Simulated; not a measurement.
# CH4, a composed functional: a self-consistent calculation at fixed positions

Program: an electronic-structure code (development build), plane waves with its own PAW datasets. The system is an isolated atom, molecule or cluster in a periodic box.

## Input

Lengths are in Å, energies in eV and positions fractional. Keys for the starting density, mixing and convergence are left out.

```yaml
crystal:
  lattice:
    - [9.507875, 0.0, 0.0]
    - [0.0, 9.305827, 0.0]
    - [0.0, 0.0, 9.433184]
  atoms:
    - { symbol: C, position: [0.508017842, 0.534527261, 0.475662459] }
    - { symbol: H, position: [0.590260656, 0.581364415, 0.41298362] }
    - { symbol: H, position: [0.511535768, 0.418635585, 0.459327552] }
    - { symbol: H, position: [0.522852422, 0.555272735, 0.58701638] }
    - { symbol: H, position: [0.409739344, 0.576357616, 0.443700834] }
kpoints:
  mp_grid: { grid: [1, 1, 1], shift: [0, 0, 0] }
magnetization:
  spin_polarized: false
scf:
  occupations: { method: cold, width: 0.1767 }
hamiltonian:
  pseudopotentials: { kind: paw }
  xc: { preset: r2scan0, exx: 0.167 }
basis:
  ecutwfc: 500
```

## Result

- Free energy: -316.6149 eV per cell, -63.3230 eV per atom (its zero depends on the PAW datasets)
- Valence electrons: 8
- k-points at the start of the run: 1
- Spin: not polarised

Electrons near each atom are the smooth valence density's integral over a sphere (radii in Å: C 1.06, H 0.66). The spheres may overlap, only waves up to 11 Å⁻¹ are summed, and the values aren't ionic charges.

| Atom | Electrons |
|---|---|
| C 1 | 4.68 |
| H 2 | 0.90 |
| H 3 | 0.88 |
| H 4 | 0.89 |
| H 5 | 0.92 |

Long-wave Fourier components of the smooth valence density, as its integral over the cell times exp(-iG·r), in electrons:

| h k l | d, Å | Re | Im |
|---|---|---|---|
| 1 0 0 | 9.508 | -7.32 | 0.40 |
| 0 0 1 | 9.433 | -7.22 | -1.15 |
| 0 1 0 | 9.306 | -7.12 | 1.58 |
| 1 0 1 | 6.697 | 6.68 | 0.67 |
| 1 0 -1 | 6.697 | 6.56 | -1.31 |
| 1 1 0 | 6.651 | 6.46 | -1.73 |
| 1 -1 0 | 6.651 | 6.60 | 1.03 |
| 0 1 1 | 6.625 | 6.66 | -0.39 |
| 0 1 -1 | 6.625 | 6.22 | -2.37 |
| 1 1 1 | 5.436 | -6.08 | 0.66 |
| 1 1 -1 | 5.436 | -5.66 | 2.33 |
| 1 -1 1 | 5.436 | -5.85 | -1.80 |
| 1 -1 -1 | 5.436 | -6.08 | -0.05 |
| 2 0 0 | 4.754 | 5.63 | -0.68 |

This state isn't known to be the ground state.
